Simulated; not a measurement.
# TeCu2As2O6, r2SCAN: a self-consistent calculation at fixed positions

Program: an electronic-structure code (development build), plane waves with its own PAW datasets. The cell is a slab in vacuum. It was generated, and needn't be a real material.

## Input

Lengths are in Å, energies in eV and positions fractional. Keys for the starting density, mixing and convergence are left out.

```yaml
crystal:
  lattice:
    - [5.089409, 0.0, 0.0]
    - [1.230278, 5.973198, 0.0]
    - [0.0, 0.0, 11.988846]
  atoms:
    - { symbol: Te, position: [0.778644, 0.181845, 0.178132], spin: 1.43 }
    - { symbol: Cu, position: [0.244673, 0.037363, 0.066874], spin: 1.43 }
    - { symbol: Cu, position: [0.289174, 0.262847, 0.304691], spin: 1.43 }
    - { symbol: As, position: [0.513283, 0.699735, 0.247885], spin: 1.43 }
    - { symbol: As, position: [0.020775, 0.57964, 0.116682], spin: 1.43 }
    - { symbol: O, position: [0.65744, 0.060084, 0.323236], spin: 1.43 }
    - { symbol: O, position: [0.462804, 0.407629, 0.179821], spin: 1.43 }
    - { symbol: O, position: [0.947269, 0.236624, 0.074448], spin: 1.43 }
    - { symbol: O, position: [0.125364, 0.923881, 0.203356], spin: 1.43 }
    - { symbol: O, position: [0.635626, 0.911648, 0.094138], spin: 1.43 }
    - { symbol: O, position: [0.910418, 0.385577, 0.267481], spin: 1.43 }
kpoints:
  mp_grid: { grid: [4, 3, 1], shift: [0.5, 0.5, 0.0] }
magnetization:
  spin_polarized: true
scf:
  occupations: { method: fermi_dirac }
  lower_state_search: "off"
hamiltonian:
  pseudopotentials: { kind: paw }
  xc: r2scan
basis:
  ecutwfc: 500
```

## Result

- Free energy: -33380.7480 eV per cell, -3034.6135 eV per atom (its zero depends on the PAW datasets)
- Valence electrons: 120
- Spin: collinear
- Total spin moment of the cell: about 0.2 μB

Electrons near each atom are the smooth valence density's integral over a sphere (radii in Å: Te 1.40, Cu 1.40, As 1.40, O 0.95). The spheres may overlap, only waves up to 11 Å⁻¹ are summed, and the values aren't ionic charges. The spin moments are the program's own, from other spheres that don't overlap.

| Atom | Electrons | Spin moment, μB |
|---|---|---|
| Te 1 | 16.02 | 0.00 |
| Cu 2 | 19.30 | -0.05 |
| Cu 3 | 18.63 | -0.03 |
| As 4 | 13.63 | -0.03 |
| As 5 | 13.57 | 0.12 |
| O 6 | 5.58 | 0.00 |
| O 7 | 5.81 | -0.01 |
| O 8 | 6.20 | 0.00 |
| O 9 | 5.65 | -0.01 |
| O 10 | 5.56 | -0.02 |
| O 11 | 5.78 | 0.05 |

Long-wave Fourier components of the smooth valence density, as its integral over the cell times exp(-iG·r), in electrons:

| h k l | d, Å | Re | Im |
|---|---|---|---|
| 0 0 1 | 11.989 | 39.4 | -91.1 |
| 0 0 2 | 5.994 | -33.6 | -37.2 |
| 0 1 0 | 5.973 | 12.2 | -23.7 |
| 0 1 1 | 5.346 | -7.05 | -2.71 |
| 0 1 -1 | 5.346 | 30.1 | 2.85 |
| 1 0 0 | 4.985 | 0.38 | -13.3 |
| 1 0 1 | 4.603 | 6.60 | -0.28 |
| 1 0 -1 | 4.603 | 19.1 | -9.39 |
| 1 1 0 | 4.275 | -11.4 | -13.3 |
| 0 1 2 | 4.231 | 18.0 | 1.59 |
| 0 1 -2 | 4.231 | 7.90 | 14.9 |
| 1 1 1 | 4.027 | -4.27 | -7.62 |
| 1 1 -1 | 4.027 | 6.73 | -19.5 |
| 0 0 3 | 3.996 | -1.63 | -2.26 |

This state isn't known to be the ground state.
